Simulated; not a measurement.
# Sc3P3Na3, r2SCAN: a self-consistent calculation at fixed positions

Program: an electronic-structure code (development build), plane waves with its own PAW datasets. The cell is a known structure type with other elements put in, at an estimated volume. It was generated, and needn't be a real material.

## Input

Lengths are in Å, energies in eV and positions fractional. Keys for the starting density, mixing and convergence are left out.

```yaml
crystal:
  lattice:
    - [3.593087, 6.223408, 0.0]
    - [-3.593087, 6.223408, 0.0]
    - [0.0, 0.0, 4.232059]
  atoms:
    - { symbol: Sc, position: [0.58525, 0.41475, 0.5] }
    - { symbol: Sc, position: [0.41475, 0.0, 0.5] }
    - { symbol: Sc, position: [0.0, 0.58525, 0.5] }
    - { symbol: P, position: [0.33333, 0.33334, 0.0] }
    - { symbol: P, position: [0.66667, 0.66666, 0.0] }
    - { symbol: Na, position: [0.238, 0.762, 0.0] }
    - { symbol: Na, position: [0.762, 0.0, 0.0] }
    - { symbol: Na, position: [0.0, 0.238, 0.0] }
    - { symbol: P, position: [0.0, 0.0, 0.5] }
kpoints:
  mp_grid: { grid: [3, 3, 4], shift: [0.0, 0.0, 0.0] }
magnetization:
  spin_polarized: false
scf:
  occupations: { method: fermi_dirac }
  lower_state_search: "off"
hamiltonian:
  pseudopotentials: { kind: paw }
  xc: r2scan
basis:
  ecutwfc: 500
```

## Result

- Free energy: -13170.5908 eV per cell, -1463.3990 eV per atom (its zero depends on the PAW datasets)
- Energy extrapolated to zero smearing: -13170.4605 eV per cell
- Valence electrons: 75
- k-points at the start of the run: 9
- Spin: not polarised

Electrons near each atom are the smooth valence density's integral over a sphere (radii in Å: Sc 1.40, P 1.39, Na 1.40). The spheres may overlap, only waves up to 11 Å⁻¹ are summed, and the values aren't ionic charges.

| Atom | Electrons |
|---|---|
| Sc 1 | 9.28 |
| Sc 2 | 9.28 |
| Sc 3 | 9.28 |
| P 4 | 4.41 |
| P 5 | 4.41 |
| Na 6 | 8.50 |
| Na 7 | 8.50 |
| Na 8 | 8.50 |
| P 9 | 4.49 |

Long-wave Fourier components of the smooth valence density, as its integral over the cell times exp(-iG·r), in electrons:

| h k l | d, Å | Re | Im |
|---|---|---|---|
| 0 1 0 | 6.223 | 2.74 | 0.00 |
| 1 0 0 | 6.223 | 2.74 | 0.00 |
| 1 1 0 | 6.223 | 2.74 | 0.00 |
| 0 0 1 | 4.232 | 1.76 | 0.00 |
| 1 2 0 | 3.593 | -7.09 | -0.39 |
| 2 1 0 | 3.593 | -7.09 | 0.39 |
| 1 -1 0 | 3.593 | -7.09 | -0.39 |
| 0 1 1 | 3.500 | 8.26 | 0.00 |
| 0 1 -1 | 3.500 | 8.26 | 0.00 |
| 1 0 1 | 3.500 | 8.26 | 0.00 |
| 1 0 -1 | 3.500 | 8.26 | 0.00 |
| 1 1 1 | 3.500 | 8.26 | 0.00 |
| 1 1 -1 | 3.500 | 8.26 | 0.00 |
| 0 2 0 | 3.112 | 6.04 | 0.00 |

This state isn't known to be the ground state.
